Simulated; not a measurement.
# MnGa15N16, PBE +U: a self-consistent calculation at fixed positions

Program: an electronic-structure code (development build), plane waves with its own PAW datasets. The cell is a crystal's, with a point defect. It was generated, and needn't be a real material.

## Input

Lengths are in Å, energies in eV and positions fractional. Keys for the starting density, mixing and convergence are left out.

```yaml
crystal:
  lattice:
    - [6.32385405, 0.0, 0.0]
    - [-3.16192702, 5.47661826, 0.0]
    - [0.0, 0.0, 10.21302429]
  atoms:
    - { symbol: Mn, position: [0.166666667, 0.833333333, 0.0] }
    - { symbol: Ga, position: [0.166666667, 0.833333333, 0.5] }
    - { symbol: Ga, position: [0.166666667, 0.333333333, 0.0] }
    - { symbol: Ga, position: [0.166666667, 0.333333333, 0.5] }
    - { symbol: Ga, position: [0.666666667, 0.833333333, 0.0] }
    - { symbol: Ga, position: [0.666666667, 0.833333333, 0.5] }
    - { symbol: Ga, position: [0.666666667, 0.333333333, 0.0] }
    - { symbol: Ga, position: [0.666666667, 0.333333333, 0.5] }
    - { symbol: Ga, position: [0.333333333, 0.666666667, 0.25] }
    - { symbol: Ga, position: [0.333333333, 0.666666667, 0.75] }
    - { symbol: Ga, position: [0.333333333, 0.166666667, 0.25] }
    - { symbol: Ga, position: [0.333333333, 0.166666667, 0.75] }
    - { symbol: Ga, position: [0.833333333, 0.666666667, 0.25] }
    - { symbol: Ga, position: [0.833333333, 0.666666667, 0.75] }
    - { symbol: Ga, position: [0.833333333, 0.166666667, 0.25] }
    - { symbol: Ga, position: [0.833333333, 0.166666667, 0.75] }
    - { symbol: "N", position: [0.166666667, 0.833333333, 0.19553172] }
    - { symbol: "N", position: [0.166666667, 0.833333333, 0.6895] }
    - { symbol: "N", position: [0.166666667, 0.333333333, 0.1895] }
    - { symbol: "N", position: [0.166666667, 0.333333333, 0.6895] }
    - { symbol: "N", position: [0.666666667, 0.833333333, 0.1895] }
    - { symbol: "N", position: [0.666666667, 0.833333333, 0.6895] }
    - { symbol: "N", position: [0.666666667, 0.333333333, 0.1895] }
    - { symbol: "N", position: [0.666666667, 0.333333333, 0.6895] }
    - { symbol: "N", position: [0.333333333, 0.666666667, 0.4395] }
    - { symbol: "N", position: [0.33866056, 0.66133944, 0.937566217] }
    - { symbol: "N", position: [0.333333333, 0.166666667, 0.4395] }
    - { symbol: "N", position: [0.33866056, 0.177321119, 0.937566217] }
    - { symbol: "N", position: [0.833333333, 0.666666667, 0.4395] }
    - { symbol: "N", position: [0.822678881, 0.66133944, 0.937566217] }
    - { symbol: "N", position: [0.833333333, 0.166666667, 0.4395] }
    - { symbol: "N", position: [0.833333333, 0.166666667, 0.9395] }
kpoints:
  mp_grid: { grid: [4, 4, 2], shift: [0.0, 0.0, 0.0] }
magnetization:
  spin_polarized: true
  initial_magnetization: 4.0
scf:
  occupations: { method: fermi_dirac }
hamiltonian:
  pseudopotentials: { kind: paw }
  xc: pbe
  hubbard:
    projectors: all-electron-ortho-atomic
    sites: [{ species: Mn, l: d, u_eff: 6.72 }]
basis:
  ecutwfc: 420
```

## Result

- Free energy: -66797.3302 eV per cell, -2087.4166 eV per atom (its zero depends on the PAW datasets)
- Energy extrapolated to zero smearing: -66797.2786 eV per cell
- Valence electrons: 290
- k-points at the start of the run: 8
- Spin: collinear

Electrons near each atom are the smooth valence density's integral over a sphere (radii in Å: Mn 1.40, Ga 1.40, N 1.02). The spheres may overlap, only waves up to 11 Å⁻¹ are summed, and the values aren't ionic charges. The spin moments are the program's own, from other spheres that don't overlap.

| Atom | Electrons | Spin moment, μB |
|---|---|---|
| Mn 1 | 14.92 | -3.77 |
| Ga 2 | 13.14 | 0.00 |
| Ga 3 | 13.18 | 0.00 |
| Ga 4 | 13.13 | 0.00 |
| Ga 5 | 13.18 | 0.00 |
| Ga 6 | 13.13 | 0.00 |
| Ga 7 | 13.18 | 0.00 |
| Ga 8 | 13.13 | 0.00 |
| Ga 9 | 13.14 | 0.00 |
| Ga 10 | 13.14 | 0.00 |
| Ga 11 | 13.14 | 0.00 |
| Ga 12 | 13.14 | 0.00 |
| Ga 13 | 13.14 | 0.00 |
| Ga 14 | 13.14 | 0.00 |
| Ga 15 | 13.13 | 0.00 |
| Ga 16 | 13.13 | 0.00 |
| N 17 | 5.07 | 0.07 |
| N 18 | 5.05 | 0.01 |
| N 19 | 5.05 | 0.00 |
| N 20 | 5.05 | 0.01 |
| N 21 | 5.05 | 0.00 |
| N 22 | 5.05 | 0.01 |
| N 23 | 5.05 | 0.00 |
| N 24 | 5.05 | 0.01 |
| N 25 | 5.05 | 0.01 |
| N 26 | 5.06 | 0.13 |
| N 27 | 5.05 | 0.01 |
| N 28 | 5.06 | 0.13 |
| N 29 | 5.05 | 0.01 |
| N 30 | 5.06 | 0.13 |
| N 31 | 5.06 | 0.00 |
| N 32 | 5.05 | 0.01 |

Eigenvalues of the Hubbard occupation matrices (spin up; spin down):

- Mn 1 3d: 0.04 0.04 0.10 0.10 0.10; 0.93 0.93 0.95 0.99 0.99

Long-wave Fourier components of the smooth valence density, as its integral over the cell times exp(-iG·r), in electrons:

| h k l | d, Å | Re | Im |
|---|---|---|---|
| 0 0 1 | 10.213 | 1.69 | 0.09 |
| 0 1 0 | 5.477 | 0.34 | 1.24 |
| 1 0 0 | 5.477 | 0.34 | -1.24 |
| 1 -1 0 | 5.477 | -0.34 | -1.24 |
| 0 0 2 | 5.106 | 1.27 | 0.50 |
| 0 1 1 | 4.827 | 0.43 | 0.78 |
| 0 1 -1 | 4.827 | 0.16 | 1.33 |
| 1 0 1 | 4.827 | 0.16 | -1.33 |
| 1 0 -1 | 4.827 | 0.43 | -0.78 |
| 1 -1 1 | 4.827 | -0.43 | -0.78 |
| 1 -1 -1 | 4.827 | -0.16 | -1.33 |
| 0 1 2 | 3.735 | 0.28 | 0.62 |
| 0 1 -2 | 3.735 | 0.43 | 1.15 |
| 1 0 2 | 3.735 | 0.43 | -1.15 |

This state isn't known to be the ground state.
